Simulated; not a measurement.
# PrBe2Si2, PBE: a self-consistent calculation at fixed positions

Program: an electronic-structure code (development build), plane waves with its own PAW datasets. The cell is a known structure type with other elements put in, then strained and with its atoms displaced. It was generated, and needn't be a real material.

## Input

Lengths are in Å, energies in eV and positions fractional. Keys for the starting density, mixing and convergence are left out.

```yaml
crystal:
  lattice:
    - [-0.017643, 3.860601, 0.010215]
    - [3.89881, -0.017643, 0.024708]
    - [1.909428, 1.908599, -4.853152]
  atoms:
    - { symbol: Pr, position: [0.98555, 0.072559, 0.98885] }
    - { symbol: Be, position: [0.682209, 0.23737, 0.510534] }
    - { symbol: Be, position: [0.280069, 0.748292, 0.479403] }
    - { symbol: Si, position: [0.416137, 0.385046, 0.209391] }
    - { symbol: Si, position: [0.552809, 0.573011, 0.794901] }
kpoints:
  mp_grid: { grid: [5, 5, 4], shift: [0.0, 0.0, 0.0] }
magnetization:
  spin_polarized: true
scf:
  occupations: { method: tetrahedron }
hamiltonian:
  pseudopotentials: { kind: paw }
  xc: pbe
basis:
  ecutwfc: 420
```

## Result

- Free energy: -8391.5278 eV per cell, -1678.3056 eV per atom (its zero depends on the PAW datasets)
- Valence electrons: 25
- k-points at the start of the run: 51
- Spin: collinear
- Total spin moment of the cell: about 2.4 μB

Electrons near each atom are the smooth valence density's integral over a sphere (radii in Å: Pr 1.40, Be 1.31, Si 1.40). The spheres may overlap, only waves up to 11 Å⁻¹ are summed, and the values aren't ionic charges. The spin moments are the program's own, from other spheres that don't overlap.

| Atom | Electrons | Spin moment, μB |
|---|---|---|
| Pr 1 | 10.76 | 1.90 |
| Be 2 | 2.00 | 0.02 |
| Be 3 | 1.96 | 0.02 |
| Si 4 | 3.96 | 0.01 |
| Si 5 | 3.97 | 0.01 |

Long-wave Fourier components of the smooth valence density, as its integral over the cell times exp(-iG·r), in electrons:

| h k l | d, Å | Re | Im |
|---|---|---|---|
| 0 0 1 | 4.870 | 8.04 | 0.56 |
| 0 1 0 | 3.635 | 3.61 | -3.62 |
| 0 1 1 | 3.603 | 4.11 | -3.04 |
| 1 0 0 | 3.595 | 3.41 | 0.28 |
| 1 0 1 | 3.582 | 5.20 | 1.01 |
| 1 -1 0 | 2.756 | 4.93 | 2.41 |
| 1 1 1 | 2.731 | 5.26 | -1.25 |
| 0 1 -1 | 2.511 | 3.82 | -2.05 |
| 1 0 -1 | 2.491 | 4.46 | 0.11 |
| 0 1 2 | 2.479 | 4.18 | -1.24 |
| 1 0 2 | 2.478 | 4.45 | 0.95 |
| 0 0 2 | 2.435 | 3.54 | 0.62 |
| 1 -1 1 | 2.404 | 3.69 | 2.23 |
| 1 1 0 | 2.395 | 4.46 | -1.09 |

This state isn't known to be the ground state. An open f shell has many self-consistent states, and a run often ends in a higher one.
